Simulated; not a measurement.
# Pb8Te2, r2SCAN: a self-consistent calculation at fixed positions

Program: an electronic-structure code (development build), plane waves with its own PAW datasets. The cell is a known structure type with other elements put in, at an estimated volume. It was generated, and needn't be a real material.

## Input

Lengths are in Å, energies in eV and positions fractional. Keys for the starting density, mixing and convergence are left out.

```yaml
crystal:
  lattice:
    - [6.896116, 0.0, 0.0]
    - [0.0, 6.896116, 0.0]
    - [0.0, 0.0, 6.186222]
  atoms:
    - { symbol: Pb, position: [0.175, 0.675, 0.255] }
    - { symbol: Pb, position: [0.325, 0.175, 0.255] }
    - { symbol: Pb, position: [0.825, 0.325, 0.255] }
    - { symbol: Pb, position: [0.675, 0.825, 0.255] }
    - { symbol: Pb, position: [0.175, 0.325, 0.745] }
    - { symbol: Pb, position: [0.325, 0.825, 0.745] }
    - { symbol: Pb, position: [0.825, 0.675, 0.745] }
    - { symbol: Pb, position: [0.675, 0.175, 0.745] }
    - { symbol: Te, position: [0.0, 0.0, 0.0] }
    - { symbol: Te, position: [0.5, 0.5, 0.0] }
kpoints:
  mp_grid: { grid: [3, 3, 3], shift: [0.5, 0.5, 0.0] }
magnetization:
  spin_polarized: false
scf:
  occupations: { method: fermi_dirac }
  lower_state_search: "off"
hamiltonian:
  pseudopotentials: { kind: paw }
  xc: r2scan
basis:
  ecutwfc: 500
```

## Result

- Free energy: -109353.7629 eV per cell, -10935.3763 eV per atom (its zero depends on the PAW datasets)
- Energy extrapolated to zero smearing: -109353.6572 eV per cell
- Valence electrons: 144
- k-points at the start of the run: 6
- Spin: not polarised

Electrons near each atom are the smooth valence density's integral over a sphere (radii in Å: Pb 1.40, Te 1.40). The spheres may overlap, only waves up to 11 Å⁻¹ are summed, and the values aren't ionic charges.

| Atom | Electrons |
|---|---|
| Pb 1 | 12.03 |
| Pb 2 | 12.03 |
| Pb 3 | 12.03 |
| Pb 4 | 12.03 |
| Pb 5 | 12.03 |
| Pb 6 | 12.03 |
| Pb 7 | 12.03 |
| Pb 8 | 12.03 |
| Te 9 | 14.28 |
| Te 10 | 14.28 |

Long-wave Fourier components of the smooth valence density, as its integral over the cell times exp(-iG·r), in electrons:

| h k l | d, Å | Re | Im |
|---|---|---|---|
| 0 0 1 | 6.186 | 24.6 | 0.00 |
| 1 1 0 | 4.876 | 7.67 | 0.00 |
| 1 -1 0 | 4.876 | 7.67 | 0.00 |
| 1 1 1 | 3.830 | 22.9 | 0.00 |
| 1 1 -1 | 3.830 | 22.9 | 0.00 |
| 1 -1 1 | 3.830 | 22.9 | 0.00 |
| 1 -1 -1 | 3.830 | 22.9 | 0.00 |
| 0 2 0 | 3.448 | -19.1 | 0.00 |
| 2 0 0 | 3.448 | -19.1 | 0.00 |
| 0 0 2 | 3.093 | -42.2 | 0.00 |
| 0 2 1 | 3.012 | 20.1 | 0.00 |
| 0 2 -1 | 3.012 | 20.1 | 0.00 |
| 2 0 1 | 3.012 | 20.1 | 0.00 |
| 2 0 -1 | 3.012 | 20.1 | 0.00 |

This state isn't known to be the ground state.
